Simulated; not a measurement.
# ScRh3, a composed functional: a self-consistent calculation at fixed positions

Program: an electronic-structure code (development build), plane waves with its own PAW datasets. The cell is a known structure type with other elements put in, then strained and with its atoms displaced. It was generated, and needn't be a real material.

## Input

Lengths are in Å, energies in eV and positions fractional. Keys for the starting density, mixing and convergence are left out.

```yaml
crystal:
  lattice:
    - [3.751335, 0.009695, 0.001127]
    - [0.009695, 3.761907, -0.008161]
    - [0.001127, -0.008161, 3.751715]
  atoms:
    - { symbol: Sc, position: [0.011059, 0.994988, 0.991982] }
    - { symbol: Rh, position: [0.006878, 0.464064, 0.502218] }
    - { symbol: Rh, position: [0.528473, 0.983452, 0.530988] }
    - { symbol: Rh, position: [0.464346, 0.493071, 0.008838] }
kpoints:
  mp_grid: { grid: [3, 3, 3], shift: [0, 0, 0] }
magnetization:
  spin_polarized: false
scf:
  occupations: { method: fermi_dirac }
hamiltonian:
  pseudopotentials: { kind: paw }
  xc:
    exchange: hjs_pbesol
    correlation: pbesol
    exx: { coeff: 0.176, omega: 0.3 }
basis:
  ecutwfc: 420
```

## Result

The hybrid ran on the mesh above. Its free energy and density were then corrected to a 5×5×5 mesh, by adding the change that a PBEsol run showed between the two meshes.

- Free energy: -21175.6809 eV per cell, -5293.9202 eV per atom (its zero depends on the PAW datasets)
- Valence electrons: 62
- k-points at the start of the run: 14
- Spin: not polarised

Electrons near each atom are the smooth valence density's integral over a sphere (radii in Å: Sc 1.40, Rh 1.40). The spheres may overlap, only waves up to 11 Å⁻¹ are summed, and the values aren't ionic charges.

| Atom | Electrons |
|---|---|
| Sc 1 | 10.29 |
| Rh 2 | 16.73 |
| Rh 3 | 16.72 |
| Rh 4 | 16.72 |

Long-wave Fourier components of the smooth valence density, as the integral over the cell of the density times exp(-iG·r), in electrons:

| h k l | d, Å | Re | Im |
|---|---|---|---|
| 0 1 0 | 3.762 | -4.74 | -1.83 |
| 0 0 1 | 3.752 | -4.80 | 2.31 |
| 1 0 0 | 3.751 | -4.52 | -1.63 |
| 1 1 0 | 2.663 | -4.09 | 1.30 |
| 0 1 -1 | 2.662 | -3.74 | -1.62 |
| 1 0 1 | 2.654 | -4.41 | -4.67 |
| 1 0 -1 | 2.652 | -3.57 | -2.91 |
| 0 1 1 | 2.651 | -4.11 | 3.47 |
| 1 -1 0 | 2.650 | -3.36 | 6.37 |
| 1 1 -1 | 2.174 | 26.4 | 4.36 |
| 1 1 1 | 2.169 | 26.4 | 0.89 |
| 1 -1 1 | 2.168 | 25.7 | -4.82 |
| 1 -1 -1 | 2.161 | 26.3 | -1.46 |
| 0 2 0 | 1.881 | 21.0 | 4.62 |

This state isn't known to be the ground state.
